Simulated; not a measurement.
# H4PtNa2, r2SCAN: a self-consistent calculation at fixed positions

Program: an electronic-structure code (development build), plane waves with its own PAW datasets. The cell matches entry 8104240 of the Crystallography Open Database, at 0.975 times its volume per atom.

## Input

Lengths are in Å, energies in eV and positions fractional. Keys for the starting density, mixing and convergence are left out.

```yaml
crystal:
  lattice:
    - [-2.612992, 2.612992, 3.371602]
    - [2.612992, -2.612992, 3.371602]
    - [2.612992, 2.612992, -3.371602]
  atoms:
    - { symbol: H, position: [0.214, 0.214, 0.428] }
    - { symbol: H, position: [0.214, 0.786, 0.0] }
    - { symbol: H, position: [0.786, 0.786, 0.572] }
    - { symbol: H, position: [0.786, 0.214, 0.0] }
    - { symbol: Pt, position: [0.0, 0.0, 0.0] }
    - { symbol: Na, position: [0.75, 0.25, 0.5] }
    - { symbol: Na, position: [0.25, 0.75, 0.5] }
kpoints:
  mp_grid: { grid: [4, 4, 5], shift: [0.5, 0.5, 0.5] }
magnetization:
  spin_polarized: false
scf:
  occupations: { method: fermi_dirac }
  lower_state_search: "off"
hamiltonian:
  pseudopotentials: { kind: paw }
  xc: r2scan
basis:
  ecutwfc: 500
```

## Result

- Free energy: -15580.7883 eV per cell, -2225.8269 eV per atom (its zero depends on the PAW datasets)
- Energy extrapolated to zero smearing: -15580.7883 eV per cell
- Valence electrons: 40
- k-points at the start of the run: 26
- Spin: not polarised

Electrons near each atom are the smooth valence density's integral over a sphere (radii in Å: H 0.66, Pt 1.40, Na 1.40). The spheres may overlap, only waves up to 11 Å⁻¹ are summed, and the values aren't ionic charges.

| Atom | Electrons |
|---|---|
| H 1 | 0.76 |
| H 2 | 0.76 |
| H 3 | 0.76 |
| H 4 | 0.76 |
| Pt 5 | 17.61 |
| Na 6 | 8.26 |
| Na 7 | 8.26 |

Long-wave Fourier components of the smooth valence density, as the integral over the cell of the density times exp(-iG·r), in electrons:

| h k l | d, Å | Re | Im |
|---|---|---|---|
| 1 0 0 | 4.131 | 14.5 | 0.00 |
| 0 1 0 | 4.131 | 14.5 | 0.00 |
| 0 1 -1 | 4.131 | 14.5 | 0.00 |
| 1 0 -1 | 4.131 | 14.5 | 0.00 |
| 0 0 1 | 3.695 | -1.40 | 0.00 |
| 1 -1 0 | 3.695 | -1.40 | 0.00 |
| 1 1 -1 | 3.372 | 1.20 | 0.00 |
| 1 -1 1 | 2.613 | 19.6 | 0.00 |
| 1 -1 -1 | 2.613 | 19.6 | 0.00 |
| 1 1 0 | 2.491 | 21.1 | 0.00 |
| 0 2 -1 | 2.491 | 21.1 | 0.00 |
| 1 1 -2 | 2.491 | 21.1 | 0.00 |
| 2 0 -1 | 2.491 | 21.1 | 0.00 |
| 1 0 1 | 2.208 | 6.98 | 0.00 |

This state isn't known to be the ground state.
